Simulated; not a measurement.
# BTmRh3Al4Sr, PBE: a self-consistent calculation at fixed positions

Program: an electronic-structure code (development build), plane waves with its own PAW datasets. The cell is a stack of two films. It was generated, and needn't be a real material.

## Input

Lengths are in Å, energies in eV and positions fractional. Keys for the starting density, mixing and convergence are left out.

```yaml
crystal:
  lattice:
    - [4.481479, -0.05784, 0.065266]
    - [0.05784, -4.414792, 0.033072]
    - [0.160179, -0.081166, 10.712086]
  atoms:
    - { symbol: B, position: [0.934398, 0.98436, 0.094402] }
    - { symbol: Tm, position: [0.42842, 0.435429, 0.273475] }
    - { symbol: Rh, position: [0.432637, 0.997699, 0.081334] }
    - { symbol: Rh, position: [0.866318, 0.966811, 0.269628] }
    - { symbol: Rh, position: [0.891987, 0.486989, 0.091147] }
    - { symbol: Al, position: [0.384952, 0.706558, 0.903952] }
    - { symbol: Al, position: [0.891782, 0.239735, 0.883942] }
    - { symbol: Al, position: [0.368759, 0.19756, 0.725364] }
    - { symbol: Al, position: [0.375024, 0.222136, 0.500631] }
    - { symbol: Sr, position: [0.909955, 0.738397, 0.609781] }
kpoints:
  mp_grid: { grid: [4, 4, 2], shift: [0.5, 0.5, 0.0] }
magnetization:
  spin_polarized: false
scf:
  occupations: { method: fermi_dirac }
  lower_state_search: "off"
hamiltonian:
  pseudopotentials: { kind: paw }
  xc: pbe
basis:
  ecutwfc: 420
```

## Result

- Free energy: -37970.9284 eV per cell, -3797.0928 eV per atom (its zero depends on the PAW datasets)
- Energy extrapolated to zero smearing: -37970.6644 eV per cell
- Valence electrons: 99
- k-points at the start of the run: 16
- Spin: not polarised

Electrons near each atom are the smooth valence density's integral over a sphere (radii in Å: B 1.15, Tm 1.40, Rh 1.40, Al 1.40, Sr 1.40). The spheres may overlap, only waves up to 11 Å⁻¹ are summed, and the values aren't ionic charges.

| Atom | Electrons |
|---|---|
| B 1 | 3.13 |
| Tm 2 | 20.95 |
| Rh 3 | 16.31 |
| Rh 4 | 16.31 |
| Rh 5 | 16.29 |
| Al 6 | 1.98 |
| Al 7 | 1.97 |
| Al 8 | 2.10 |
| Al 9 | 2.07 |
| Sr 10 | 8.04 |

Long-wave Fourier components of the smooth valence density, as its integral over the cell times exp(-iG·r), in electrons:

| h k l | d, Å | Re | Im |
|---|---|---|---|
| 0 0 1 | 10.708 | 19.0 | -44.8 |
| 0 0 2 | 5.354 | -16.4 | -23.0 |
| 1 0 0 | 4.479 | -4.21 | 7.16 |
| 0 1 0 | 4.413 | -1.91 | -1.60 |
| 1 0 1 | 4.176 | 0.84 | 10.8 |
| 0 1 1 | 4.101 | -4.66 | 0.31 |
| 1 0 -1 | 4.090 | -5.02 | -8.30 |
| 0 1 -1 | 4.060 | 10.2 | -6.53 |
| 0 0 3 | 3.569 | 11.6 | 6.66 |
| 1 0 2 | 3.486 | 12.1 | -7.72 |
| 0 1 2 | 3.430 | 11.0 | 2.49 |
| 1 0 -2 | 3.387 | 0.47 | 6.81 |
| 0 1 -2 | 3.381 | -0.62 | 7.25 |
| 1 1 0 | 3.185 | -3.90 | 13.9 |

This state isn't known to be the ground state.
